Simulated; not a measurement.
# Sr10Re2F12, PBE: a self-consistent calculation at fixed positions

Program: an electronic-structure code (development build), plane waves with its own PAW datasets. The cell is disordered. It was generated, and needn't be a real material.

## Input

Lengths are in Å, energies in eV and positions fractional. Keys for the starting density, mixing and convergence are left out.

```yaml
crystal:
  lattice:
    - [9.332812, -0.733564, 0.606811]
    - [-0.266454, 5.497541, -0.16361]
    - [1.082158, -0.40925, 7.645358]
  atoms:
    - { symbol: Sr, position: [0.628962, 0.163767, 0.575979] }
    - { symbol: Sr, position: [0.746486, 0.608204, 0.817857] }
    - { symbol: Sr, position: [0.508314, 0.627582, 0.176394] }
    - { symbol: Sr, position: [0.673297, 0.1601, 0.158033] }
    - { symbol: Sr, position: [0.414399, 0.07948, 0.945701] }
    - { symbol: Sr, position: [0.047978, 0.854228, 0.577022] }
    - { symbol: Sr, position: [0.901605, 0.581669, 0.272561] }
    - { symbol: Sr, position: [0.240673, 0.546664, 0.981949] }
    - { symbol: Sr, position: [0.355013, 0.674528, 0.581934] }
    - { symbol: Sr, position: [0.161121, 0.314765, 0.354151] }
    - { symbol: Re, position: [0.031947, 0.406093, 0.753449] }
    - { symbol: Re, position: [0.941392, 0.013878, 0.940147] }
    - { symbol: F, position: [0.874982, 0.142132, 0.670498] }
    - { symbol: F, position: [0.223328, 0.738632, 0.326579] }
    - { symbol: F, position: [0.603766, 0.744256, 0.634501] }
    - { symbol: F, position: [0.764142, 0.825249, 0.495584] }
    - { symbol: F, position: [0.943552, 0.639861, 0.968235] }
    - { symbol: F, position: [0.510838, 0.394755, 0.417256] }
    - { symbol: F, position: [0.410454, 0.241913, 0.288275] }
    - { symbol: F, position: [0.311834, 0.985078, 0.271] }
    - { symbol: F, position: [0.309126, 0.163538, 0.52397] }
    - { symbol: F, position: [0.312609, 0.257727, 0.738297] }
    - { symbol: F, position: [0.026995, 0.254611, 0.125326] }
    - { symbol: F, position: [0.16777, 0.942441, 0.067869] }
kpoints:
  mp_grid: { grid: [2, 4, 3], shift: [0.5, 0.0, 0.0] }
magnetization:
  spin_polarized: false
scf:
  occupations: { method: fermi_dirac, width: 0.1421 }
  lower_state_search: "off"
hamiltonian:
  pseudopotentials: { kind: paw }
  xc: pbe
basis:
  ecutwfc: 420
```

## Result

- Free energy: -66861.2001 eV per cell, -2785.8833 eV per atom (its zero depends on the PAW datasets)
- Energy extrapolated to zero smearing: -66860.6275 eV per cell
- Valence electrons: 214
- k-points at the start of the run: 12
- Spin: not polarised

Electrons near each atom are the smooth valence density's integral over a sphere (radii in Å: Sr 1.40, Re 1.40, F 0.96). The spheres may overlap, only waves up to 11 Å⁻¹ are summed, and the values aren't ionic charges.

| Atom | Electrons |
|---|---|
| Sr 1 | 8.19 |
| Sr 2 | 8.34 |
| Sr 3 | 8.32 |
| Sr 4 | 8.33 |
| Sr 5 | 8.27 |
| Sr 6 | 8.37 |
| Sr 7 | 8.22 |
| Sr 8 | 8.35 |
| Sr 9 | 8.21 |
| Sr 10 | 8.36 |
| Re 11 | 13.75 |
| Re 12 | 13.65 |
| F 13 | 6.73 |
| F 14 | 6.84 |
| F 15 | 6.78 |
| F 16 | 6.78 |
| F 17 | 6.80 |
| F 18 | 6.84 |
| F 19 | 6.88 |
| F 20 | 6.88 |
| F 21 | 6.80 |
| F 22 | 6.76 |
| F 23 | 6.78 |
| F 24 | 6.73 |

Long-wave Fourier components of the smooth valence density, as its integral over the cell times exp(-iG·r), in electrons:

| h k l | d, Å | Re | Im |
|---|---|---|---|
| 1 0 0 | 9.119 | 12.6 | -17.3 |
| 0 0 1 | 7.549 | -3.05 | 2.18 |
| 1 0 1 | 6.480 | 6.79 | 18.2 |
| 0 1 0 | 5.450 | 2.55 | -10.1 |
| 1 0 -1 | 5.320 | 37.3 | -14.7 |
| 1 -1 0 | 4.929 | 10.5 | -3.68 |
| 0 1 -1 | 4.560 | 3.67 | 0.86 |
| 2 0 0 | 4.559 | 6.29 | 11.6 |
| 1 -1 1 | 4.480 | -23.1 | 6.74 |
| 1 1 0 | 4.462 | -11.2 | 4.34 |
| 2 0 1 | 4.298 | 8.92 | 12.2 |
| 0 1 1 | 4.290 | 2.00 | -1.64 |
| 1 1 1 | 3.918 | 3.11 | -16.0 |
| 1 -1 -1 | 3.846 | 10.3 | -6.21 |

This state isn't known to be the ground state.
